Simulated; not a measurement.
# Ge6ScF6, PBE: a self-consistent calculation at fixed positions

Program: an electronic-structure code (development build), plane waves with its own PAW datasets. The cell is disordered. It was generated, and needn't be a real material.

## Input

Lengths are in Å, energies in eV and positions fractional. Keys for the starting density, mixing and convergence are left out.

```yaml
crystal:
  lattice:
    - [5.880053, -0.59545, 0.721227]
    - [-0.27098, 5.548226, 0.250082]
    - [-0.406711, 0.151898, 5.363738]
  atoms:
    - { symbol: Ge, position: [0.784696, 0.601254, 0.693404] }
    - { symbol: Ge, position: [0.447192, 0.577904, 0.035767] }
    - { symbol: Ge, position: [0.838367, 0.987855, 0.946152] }
    - { symbol: Ge, position: [0.291312, 0.995694, 0.930945] }
    - { symbol: Sc, position: [0.500773, 0.932833, 0.426857] }
    - { symbol: F, position: [0.733023, 0.442374, 0.303525] }
    - { symbol: F, position: [0.97234, 0.378641, 0.945144] }
    - { symbol: F, position: [0.560171, 0.256519, 0.737509] }
    - { symbol: F, position: [0.621572, 0.253546, 0.060113] }
    - { symbol: F, position: [0.077398, 0.949429, 0.607198] }
    - { symbol: F, position: [0.83325, 0.230069, 0.578754] }
    - { symbol: Ge, position: [0.177149, 0.30287, 0.384632] }
    - { symbol: Ge, position: [0.035305, 0.727391, 0.28213] }
kpoints:
  mp_grid: { grid: [3, 4, 4], shift: [0.0, 0.5, 0.5] }
magnetization:
  spin_polarized: false
scf:
  occupations: { method: fermi_dirac }
  lower_state_search: "off"
hamiltonian:
  pseudopotentials: { kind: paw }
  xc: pbe
basis:
  ecutwfc: 420
```

## Result

- Free energy: -32744.1845 eV per cell, -2518.7834 eV per atom (its zero depends on the PAW datasets)
- Energy extrapolated to zero smearing: -32744.0894 eV per cell
- Valence electrons: 137
- k-points at the start of the run: 24
- Spin: not polarised

Electrons near each atom are the smooth valence density's integral over a sphere (radii in Å: Ge 1.40, Sc 1.40, F 0.96). The spheres may overlap, only waves up to 11 Å⁻¹ are summed, and the values aren't ionic charges.

| Atom | Electrons |
|---|---|
| Ge 1 | 12.86 |
| Ge 2 | 12.80 |
| Ge 3 | 12.85 |
| Ge 4 | 12.90 |
| Sc 5 | 9.35 |
| F 6 | 6.70 |
| F 7 | 6.67 |
| F 8 | 6.78 |
| F 9 | 6.77 |
| F 10 | 6.74 |
| F 11 | 6.74 |
| Ge 12 | 12.67 |
| Ge 13 | 12.97 |

Long-wave Fourier components of the smooth valence density, as its integral over the cell times exp(-iG·r), in electrons:

| h k l | d, Å | Re | Im |
|---|---|---|---|
| 1 0 0 | 5.884 | 6.70 | 10.0 |
| 0 1 0 | 5.484 | 1.90 | -5.66 |
| 0 0 1 | 5.357 | 9.47 | 1.06 |
| 1 -1 0 | 4.341 | -1.13 | -16.7 |
| 1 0 1 | 4.074 | -26.3 | -1.72 |
| 0 1 1 | 4.004 | 7.94 | 12.7 |
| 1 0 -1 | 3.857 | 2.72 | 1.60 |
| 1 1 0 | 3.748 | 5.52 | -7.06 |
| 0 1 -1 | 3.681 | -1.36 | -8.23 |
| 1 -1 -1 | 3.416 | -3.94 | 0.61 |
| 1 -1 1 | 3.331 | 9.48 | 9.25 |
| 1 1 1 | 3.213 | 27.1 | 7.68 |
| 1 1 -1 | 2.946 | 7.87 | 1.81 |
| 2 0 0 | 2.942 | -0.40 | 3.30 |

This state isn't known to be the ground state.
